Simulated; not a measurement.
# CrO2Cu, PBE0: a self-consistent calculation at fixed positions

Program: an electronic-structure code (development build), plane waves with its own PAW datasets. The cell is a known structure type with other elements put in, at an estimated volume. It was generated, and needn't be a real material.

## Input

Lengths are in Å, energies in eV and positions fractional. Keys for the starting density, mixing and convergence are left out.

```yaml
crystal:
  lattice:
    - [1.52141281, 2.63515999, 0.0]
    - [-1.52141281, 2.63515999, 0.0]
    - [-1.52141281, 0.87838334, 5.73769849]
  atoms:
    - { symbol: Cr, position: [0.5, 0.0, 0.5], spin: 3.0 }
    - { symbol: O, position: [0.104, 0.792, 0.312] }
    - { symbol: O, position: [0.896, 0.208, 0.688] }
    - { symbol: Cu, position: [0.0, 0.0, 0.0], spin: 1.0 }
kpoints:
  mp_grid: { grid: [3, 3, 1], shift: [0, 0, 0] }
magnetization:
  spin_polarized: true
scf:
  occupations: { method: fermi_dirac, width: 0.019 }
hamiltonian:
  pseudopotentials: { kind: paw }
  xc: pbe0
basis:
  ecutwfc: 420
```

## Result

The hybrid ran on the mesh above. Its free energy and density were then corrected to a 7×7×3 mesh, by adding the change that a PBE run showed between the two meshes.

- Free energy: -11137.3491 eV per cell, -2784.3373 eV per atom (its zero depends on the PAW datasets)
- Valence electrons: 45
- k-points at the start of the run: 4
- Spin: collinear
- Total spin moment of the cell: about 3.0 μB

Electrons near each atom are the smooth valence density's integral over a sphere (radii in Å: Cr 1.40, O 0.95, Cu 1.40). The spheres may overlap, only waves up to 11 Å⁻¹ are summed, and the values aren't ionic charges. The spin moments are the program's own, from other spheres that don't overlap.

| Atom | Electrons | Spin moment, μB |
|---|---|---|
| Cr 1 | 13.54 | 2.57 |
| O 2 | 5.78 | -0.02 |
| O 3 | 5.78 | -0.02 |
| Cu 4 | 19.23 | -0.01 |

Long-wave Fourier components of the smooth valence density, as its integral over the cell times exp(-iG·r), in electrons:

| h k l | d, Å | Re | Im |
|---|---|---|---|
| 0 0 1 | 5.738 | 1.07 | 0.00 |
| 0 0 2 | 2.869 | 17.1 | 0.00 |
| 0 1 1 | 2.605 | 11.6 | 0.00 |
| 1 0 0 | 2.605 | 11.6 | 0.00 |
| 1 1 0 | 2.605 | 11.6 | 0.00 |
| 1 0 -1 | 2.520 | 23.5 | 0.00 |
| 0 1 0 | 2.520 | 23.5 | 0.00 |
| 1 1 1 | 2.520 | 23.5 | 0.00 |
| 1 0 1 | 2.247 | 13.8 | 0.00 |
| 1 1 -1 | 2.247 | 13.8 | 0.00 |
| 0 1 2 | 2.247 | 13.8 | 0.00 |
| 0 1 -1 | 2.092 | -1.44 | 0.00 |
| 1 0 -2 | 2.092 | -1.44 | 0.00 |
| 1 1 2 | 2.092 | -1.44 | 0.00 |

This state isn't known to be the ground state. A hybrid can settle in a wrong state on a partly filled d or f shell, so these values are doubtful.
